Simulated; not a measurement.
# BaTe, a composed functional: a self-consistent calculation at fixed positions

Program: an electronic-structure code (development build), plane waves with its own PAW datasets. The cell matches entry 1010423 of the Crystallography Open Database, at 0.998 times its volume per atom.

## Input

Lengths are in Å, energies in eV and positions fractional. Keys for the starting density, mixing and convergence are left out.

```yaml
crystal:
  lattice:
    - [0.0, 3.408206, 3.408206]
    - [3.408206, 0.0, 3.408206]
    - [3.408206, 3.408206, 0.0]
  atoms:
    - { symbol: Ba, position: [0.0, 0.0, 0.0] }
    - { symbol: Te, position: [0.5, 0.5, 0.5] }
kpoints:
  mp_grid: { grid: [3, 3, 3], shift: [0, 0, 0] }
magnetization:
  spin_polarized: false
scf:
  occupations: { method: methfessel_paxton, width: 0.0394 }
hamiltonian:
  pseudopotentials: { kind: paw }
  xc:
    exchange: pbe
    correlation: pbe
    exx: { coeff: 0.435, omega: 0.233 }
basis:
  ecutwfc: 420
```

## Result

The hybrid ran on the mesh above. Its free energy and density were then corrected to a 5×5×5 mesh, by adding the change that a PBE run showed between the two meshes.

- Free energy: -12949.8113 eV per cell, -6474.9057 eV per atom (its zero depends on the PAW datasets)
- Valence electrons: 26
- k-points at the start of the run: 4
- Spin: not polarised

Electrons near each atom are the smooth valence density's integral over a sphere (radii in Å: Ba 1.40, Te 1.40). The spheres may overlap, only waves up to 11 Å⁻¹ are summed, and the values aren't ionic charges.

| Atom | Electrons |
|---|---|
| Ba 1 | 7.36 |
| Te 2 | 14.27 |

Long-wave Fourier components of the smooth valence density, as its integral over the cell times exp(-iG·r), in electrons:

| h k l | d, Å | Re | Im |
|---|---|---|---|
| 0 1 0 | 3.936 | -6.54 | 0.00 |
| 1 0 0 | 3.936 | -6.54 | 0.00 |
| 1 1 1 | 3.936 | -6.54 | 0.00 |
| 0 0 1 | 3.936 | -6.54 | 0.00 |
| 0 1 1 | 3.408 | 14.7 | 0.00 |
| 1 0 1 | 3.408 | 14.7 | 0.00 |
| 1 1 0 | 3.408 | 14.7 | 0.00 |
| 1 1 2 | 2.410 | 9.52 | 0.00 |
| 1 2 1 | 2.410 | 9.52 | 0.00 |
| 1 -1 0 | 2.410 | 9.52 | 0.00 |
| 2 1 1 | 2.410 | 9.52 | 0.00 |
| 0 1 -1 | 2.410 | 9.52 | 0.00 |
| 1 0 -1 | 2.410 | 9.52 | 0.00 |
| 1 2 0 | 2.055 | -4.97 | 0.00 |

This state isn't known to be the ground state.
